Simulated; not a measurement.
# Th2C4, PBE0: a self-consistent calculation at fixed positions

Program: an electronic-structure code (development build), plane waves with its own PAW datasets. The cell matches entry 4124655 of the Crystallography Open Database, at 1.011 times its volume per atom.

## Input

Lengths are in Å, energies in eV and positions fractional. Keys for the starting density, mixing and convergence are left out.

```yaml
crystal:
  lattice:
    - [3.27687, 2.127707, 0.0]
    - [3.27687, -2.127707, 0.0]
    - [1.592779, 0.0, -6.38828]
  atoms:
    - { symbol: Th, position: [0.202, 0.798, 0.75] }
    - { symbol: Th, position: [0.798, 0.202, 0.25] }
    - { symbol: C, position: [0.422, 0.158, 0.918] }
    - { symbol: C, position: [0.842, 0.578, 0.582] }
    - { symbol: C, position: [0.578, 0.842, 0.082] }
    - { symbol: C, position: [0.158, 0.422, 0.418] }
kpoints:
  mp_grid: { grid: [3, 3, 2], shift: [0, 0, 0] }
magnetization:
  spin_polarized: false
scf:
  occupations: { method: fermi_dirac, width: 0.1482 }
hamiltonian:
  pseudopotentials: { kind: paw }
  xc: pbe0
basis:
  ecutwfc: 420
```

## Result

The hybrid ran on the mesh above. Its free energy and density were then corrected to a 5×5×3 mesh, by adding the change that a PBE run showed between the two meshes.

- Free energy: -27468.5139 eV per cell, -4578.0857 eV per atom (its zero depends on the PAW datasets)
- Valence electrons: 40
- k-points at the start of the run: 8
- Spin: not polarised

Electrons near each atom are the smooth valence density's integral over a sphere (radii in Å: Th 1.40, C 1.06). The spheres may overlap, only waves up to 11 Å⁻¹ are summed, and the values aren't ionic charges.

| Atom | Electrons |
|---|---|
| Th 1 | 8.67 |
| Th 2 | 8.67 |
| C 3 | 4.03 |
| C 4 | 4.03 |
| C 5 | 4.03 |
| C 6 | 4.03 |

Long-wave Fourier components of the smooth valence density, as its integral over the cell times exp(-iG·r), in electrons:

| h k l | d, Å | Re | Im |
|---|---|---|---|
| 0 1 0 | 3.537 | 0.99 | 0.00 |
| 1 0 0 | 3.537 | 0.99 | 0.00 |
| 0 1 1 | 3.287 | -1.40 | 0.00 |
| 1 0 1 | 3.287 | 1.40 | 0.00 |
| 0 0 2 | 3.194 | -3.69 | 0.00 |
| 1 1 0 | 3.179 | -0.34 | 0.00 |
| 0 1 -1 | 2.932 | 11.7 | 0.00 |
| 1 0 -1 | 2.932 | -11.7 | 0.00 |
| 1 1 2 | 2.588 | -12.2 | 0.00 |
| 0 1 2 | 2.547 | 2.31 | 0.00 |
| 1 0 2 | 2.547 | 2.31 | 0.00 |
| 0 1 -2 | 2.226 | -5.17 | 0.00 |
| 1 0 -2 | 2.226 | -5.17 | 0.00 |
| 1 -1 0 | 2.128 | -2.54 | 0.00 |

This state isn't known to be the ground state.
